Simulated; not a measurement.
# Pb2Ni3S2CaAu2Si2, PBE: a self-consistent calculation at fixed positions

Program: an electronic-structure code (development build), plane waves with its own PAW datasets. The cell is a stack of two films. It was generated, and needn't be a real material.

## Input

Lengths are in Å, energies in eV and positions fractional. Keys for the starting density, mixing and convergence are left out.

```yaml
crystal:
  lattice:
    - [4.870903, 0.064815, -0.009297]
    - [-2.368088, 5.079671, -0.079546]
    - [-0.017676, -0.154028, 9.165798]
  atoms:
    - { symbol: Pb, position: [0.651129, 0.382543, 0.31014] }
    - { symbol: Pb, position: [0.325484, 0.73068, 0.056096] }
    - { symbol: Ni, position: [0.146118, 0.89693, 0.316148] }
    - { symbol: Ni, position: [0.317388, 0.226732, 0.046091] }
    - { symbol: Ni, position: [0.147775, 0.392487, 0.313639] }
    - { symbol: S, position: [0.408232, 0.766307, 0.46191] }
    - { symbol: S, position: [0.879938, 0.003519, 0.174] }
    - { symbol: Ca, position: [0.0119, 0.872427, 0.753324] }
    - { symbol: Au, position: [0.705095, 0.285272, 0.665883] }
    - { symbol: Au, position: [0.293974, 0.430803, 0.849421] }
    - { symbol: Si, position: [0.700012, 0.268619, 0.891504] }
    - { symbol: Si, position: [0.295652, 0.462383, 0.619945] }
kpoints:
  mp_grid: { grid: [4, 4, 2], shift: [0.0, 0.0, 0.0] }
magnetization:
  spin_polarized: false
scf:
  occupations: { method: fermi_dirac }
  lower_state_search: "off"
hamiltonian:
  pseudopotentials: { kind: paw }
  xc: pbe
basis:
  ecutwfc: 420
```

## Result

- Free energy: -72521.2850 eV per cell, -6043.4404 eV per atom (its zero depends on the PAW datasets)
- Energy extrapolated to zero smearing: -72521.1840 eV per cell
- Valence electrons: 150
- k-points at the start of the run: 20
- Spin: not polarised

Electrons near each atom are the smooth valence density's integral over a sphere (radii in Å: Pb 1.40, Ni 1.38, S 1.32, Ca 1.40, Au 1.40, Si 1.40). The spheres may overlap, only waves up to 11 Å⁻¹ are summed, and the values aren't ionic charges.

| Atom | Electrons |
|---|---|
| Pb 1 | 12.13 |
| Pb 2 | 12.18 |
| Ni 3 | 17.87 |
| Ni 4 | 18.08 |
| Ni 5 | 17.83 |
| S 6 | 5.50 |
| S 7 | 5.52 |
| Ca 8 | 8.39 |
| Au 9 | 18.16 |
| Au 10 | 18.57 |
| Si 11 | 3.98 |
| Si 12 | 3.95 |

Long-wave Fourier components of the smooth valence density, as its integral over the cell times exp(-iG·r), in electrons:

| h k l | d, Å | Re | Im |
|---|---|---|---|
| 0 0 1 | 9.162 | 9.21 | -15.8 |
| 0 1 0 | 5.109 | -17.1 | -28.3 |
| 0 0 2 | 4.581 | -25.8 | 14.7 |
| 0 1 -1 | 4.526 | -7.49 | 3.28 |
| 1 0 0 | 4.442 | -0.96 | -40.1 |
| 0 1 1 | 4.400 | 7.73 | -12.1 |
| 1 -1 0 | 4.351 | 4.90 | -7.20 |
| 1 0 -1 | 4.024 | 9.00 | -12.9 |
| 1 0 1 | 3.970 | -31.5 | -34.2 |
| 1 -1 1 | 3.948 | 13.9 | 5.30 |
| 1 -1 -1 | 3.914 | 22.6 | 8.55 |
| 0 1 -2 | 3.468 | 9.74 | 19.2 |
| 0 1 2 | 3.356 | -0.07 | -9.00 |
| 1 0 -2 | 3.217 | -44.3 | -21.4 |

This state isn't known to be the ground state.
